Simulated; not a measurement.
# Er2I2Ag2Cl2, PBEsol: a self-consistent calculation at fixed positions

Program: an electronic-structure code (development build), plane waves with its own PAW datasets. The cell is a known structure type with other elements put in, then strained and with its atoms displaced. It was generated, and needn't be a real material.

## Input

Lengths are in Å, energies in eV and positions fractional. Keys for the starting density, mixing and convergence are left out.

```yaml
crystal:
  lattice:
    - [4.558449, -0.059747, 0.035887]
    - [2.376066, -7.252204, -0.004699]
    - [-0.05674, -0.022086, -7.082901]
  atoms:
    - { symbol: Er, position: [0.422287, 0.200964, 0.276265] }
    - { symbol: Er, position: [0.628521, 0.774296, 0.754897] }
    - { symbol: I, position: [0.294114, 0.425226, 0.755722] }
    - { symbol: I, position: [0.738093, 0.588859, 0.273526] }
    - { symbol: Ag, position: [0.875568, 0.259877, 0.749974] }
    - { symbol: Ag, position: [0.112153, 0.755696, 0.228458] }
    - { symbol: Cl, position: [0.030401, 0.989891, 0.486828] }
    - { symbol: Cl, position: [0.938073, 0.028125, 0.021652] }
kpoints:
  mp_grid: { grid: [4, 3, 3], shift: [0.0, 0.0, 0.0] }
magnetization:
  spin_polarized: false
scf:
  occupations: { method: fermi_dirac }
  lower_state_search: "off"
hamiltonian:
  pseudopotentials: { kind: paw }
  xc: pbesol
basis:
  ecutwfc: 420
```

## Result

- Free energy: -55980.0646 eV per cell, -6997.5081 eV per atom (its zero depends on the PAW datasets)
- Energy extrapolated to zero smearing: -55979.4845 eV per cell
- Valence electrons: 130
- k-points at the start of the run: 19
- Spin: not polarised

Electrons near each atom are the smooth valence density's integral over a sphere (radii in Å: Er 1.40, I 1.40, Ag 1.40, Cl 1.28). The spheres may overlap, only waves up to 11 Å⁻¹ are summed, and the values aren't ionic charges.

| Atom | Electrons |
|---|---|
| Er 1 | 19.93 |
| Er 2 | 19.93 |
| I 3 | 15.19 |
| I 4 | 15.20 |
| Ag 5 | 18.18 |
| Ag 6 | 18.26 |
| Cl 7 | 6.22 |
| Cl 8 | 6.24 |

Long-wave Fourier components of the smooth valence density, as its integral over the cell times exp(-iG·r), in electrons:

| h k l | d, Å | Re | Im |
|---|---|---|---|
| 0 1 0 | 7.220 | -5.73 | 1.22 |
| 0 0 1 | 7.082 | -2.04 | -0.76 |
| 0 1 1 | 5.073 | 10.6 | -3.19 |
| 0 1 -1 | 5.040 | -9.76 | 9.25 |
| 1 1 0 | 4.379 | -4.87 | 3.67 |
| 1 0 0 | 4.313 | 0.21 | 6.75 |
| 1 1 -1 | 3.747 | -16.7 | 2.53 |
| 1 0 -1 | 3.712 | 18.8 | 1.73 |
| 1 1 1 | 3.703 | 23.6 | 2.95 |
| 1 0 1 | 3.656 | -12.3 | -0.22 |
| 0 2 0 | 3.610 | -36.4 | -3.83 |
| 0 0 2 | 3.541 | -72.8 | 6.15 |
| 1 2 0 | 3.354 | 17.7 | -2.05 |
| 1 -1 0 | 3.266 | 14.6 | -4.23 |

This state isn't known to be the ground state.
